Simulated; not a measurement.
# AuEu3O6, PBE: a self-consistent calculation at fixed positions

Program: an electronic-structure code (development build), plane waves with its own PAW datasets. The cell is strained, with displaced atoms. It was generated, and needn't be a real material.

## Input

Lengths are in Å, energies in eV and positions fractional. Keys for the starting density, mixing and convergence are left out.

```yaml
crystal:
  lattice:
    - [3.640796, -0.041043, -0.028749]
    - [-0.149837, 5.704392, -0.031507]
    - [-1.610235, -0.152483, 6.960128]
  atoms:
    - { symbol: Au, position: [0.011382, 0.014691, 0.986386] }
    - { symbol: Eu, position: [0.386951, 0.475818, 0.218389] }
    - { symbol: Eu, position: [0.654552, 0.517507, 0.770438] }
    - { symbol: O, position: [0.149009, 0.305972, 0.921706] }
    - { symbol: O, position: [0.809283, 0.691835, 0.11398] }
    - { symbol: O, position: [0.450426, 0.754884, 0.501169] }
    - { symbol: O, position: [0.552294, 0.281206, 0.532227] }
    - { symbol: O, position: [0.058615, 0.804127, 0.789958] }
    - { symbol: O, position: [0.908029, 0.191077, 0.22135] }
    - { symbol: Eu, position: [0.006471, 0.022783, 0.497868] }
kpoints:
  mp_grid: { grid: [5, 3, 3], shift: [0.0, 0.0, 0.5] }
magnetization:
  spin_polarized: false
scf:
  occupations: { method: fermi_dirac }
  lower_state_search: "off"
hamiltonian:
  pseudopotentials: { kind: paw }
  xc: pbe
basis:
  ecutwfc: 420
```

## Result

- Free energy: -42841.8792 eV per cell, -4284.1879 eV per atom (its zero depends on the PAW datasets)
- Energy extrapolated to zero smearing: -42840.7910 eV per cell
- Valence electrons: 106
- k-points at the start of the run: 23
- Spin: not polarised

Electrons near each atom are the smooth valence density's integral over a sphere (radii in Å: Au 1.40, Eu 1.40, O 0.95). The spheres may overlap, only waves up to 11 Å⁻¹ are summed, and the values aren't ionic charges.

| Atom | Electrons |
|---|---|
| Au 1 | 18.51 |
| Eu 2 | 14.85 |
| Eu 3 | 15.01 |
| O 4 | 5.82 |
| O 5 | 5.61 |
| O 6 | 5.62 |
| O 7 | 5.70 |
| O 8 | 5.77 |
| O 9 | 5.69 |
| Eu 10 | 14.86 |

Long-wave Fourier components of the smooth valence density, as its integral over the cell times exp(-iG·r), in electrons:

| h k l | d, Å | Re | Im |
|---|---|---|---|
| 0 0 1 | 6.946 | 7.42 | 1.45 |
| 0 1 0 | 5.700 | 1.36 | -3.86 |
| 0 1 -1 | 4.473 | 3.08 | -1.16 |
| 0 1 1 | 4.342 | -9.39 | 0.60 |
| 1 0 0 | 3.538 | 13.3 | 2.21 |
| 1 0 -1 | 3.501 | 21.7 | -3.26 |
| 0 0 2 | 3.473 | 7.14 | -1.13 |
| 1 -1 0 | 3.066 | 38.8 | -0.58 |
| 1 -1 -1 | 3.021 | -7.19 | 1.42 |
| 0 1 -2 | 3.007 | 32.5 | -7.46 |
| 1 1 0 | 2.949 | 32.4 | -5.63 |
| 1 1 -1 | 2.947 | -15.1 | 0.15 |
| 0 1 2 | 2.927 | 35.4 | 1.01 |
| 1 0 1 | 2.891 | 7.59 | 1.52 |

This state isn't known to be the ground state.
